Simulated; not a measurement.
# Mn2YbSb2, a composed functional: a self-consistent calculation at fixed positions

Program: an electronic-structure code (development build), plane waves with its own PAW datasets. The cell is a crystal's, with a point defect. It was generated, and needn't be a real material.

## Input

Lengths are in Å, energies in eV and positions fractional. Keys for the starting density, mixing and convergence are left out.

```yaml
crystal:
  lattice:
    - [4.524193, 0.020759, 0.017718]
    - [-2.244119, 3.904373, -0.027969]
    - [0.029148, -0.036299, 7.510536]
  atoms:
    - { symbol: Mn, position: [0.997936, 0.979808, 0.007907] }
    - { symbol: Mn, position: [0.390697, 0.715375, 0.638211] }
    - { symbol: Yb, position: [0.701387, 0.318542, 0.387893] }
    - { symbol: Sb, position: [0.3481, 0.688764, 0.269485] }
    - { symbol: Sb, position: [0.68029, 0.330163, 0.752078] }
kpoints:
  mp_grid: { grid: [5, 5, 3], shift: [0.5, 0.0, 0.5] }
magnetization:
  spin_polarized: false
scf:
  occupations: { method: fermi_dirac, width: 0.0114 }
  lower_state_search: "off"
hamiltonian:
  pseudopotentials: { kind: paw }
  xc:
    exchange: { pbe: { weight: 1.0, kappa: 0.721, mu: 0.2338 } }
    correlation: { pbe: { weight: 1.0, beta: 0.0848 } }
basis:
  ecutwfc: 420
```

## Result

- Free energy: -34571.0265 eV per cell, -6914.2053 eV per atom (its zero depends on the PAW datasets)
- Energy extrapolated to zero smearing: -34571.0218 eV per cell
- Valence electrons: 84
- k-points at the start of the run: 38
- Spin: not polarised

Electrons near each atom are the smooth valence density's integral over a sphere (radii in Å: Mn 1.40, Yb 1.40, Sb 1.40). The spheres may overlap, only waves up to 11 Å⁻¹ are summed, and the values aren't ionic charges.

| Atom | Electrons |
|---|---|
| Mn 1 | 13.73 |
| Mn 2 | 14.23 |
| Yb 3 | 22.30 |
| Sb 4 | 13.30 |
| Sb 5 | 13.15 |

Long-wave Fourier components of the smooth valence density, as the integral over the cell of the density times exp(-iG·r), in electrons:

| h k l | d, Å | Re | Im |
|---|---|---|---|
| 0 0 1 | 7.510 | -13.5 | -4.31 |
| 1 0 0 | 3.933 | -13.8 | 11.5 |
| 0 1 0 | 3.914 | -7.79 | -3.31 |
| 1 -1 0 | 3.901 | -19.6 | -2.92 |
| 0 0 2 | 3.755 | -7.90 | 8.24 |
| 1 0 1 | 3.487 | 21.0 | -9.31 |
| 0 1 -1 | 3.485 | 19.6 | 4.07 |
| 1 0 -1 | 3.481 | 22.2 | -4.77 |
| 1 -1 1 | 3.479 | 26.0 | 3.80 |
| 0 1 1 | 3.457 | 17.7 | 6.69 |
| 1 -1 -1 | 3.446 | 24.1 | -3.37 |
| 0 1 -2 | 2.723 | -5.92 | 3.37 |
| 1 -1 2 | 2.721 | 34.5 | -13.4 |
| 1 0 2 | 2.719 | -1.05 | 3.23 |

This state isn't known to be the ground state. Spin polarisation was switched off, and a magnetic state may lie much lower.
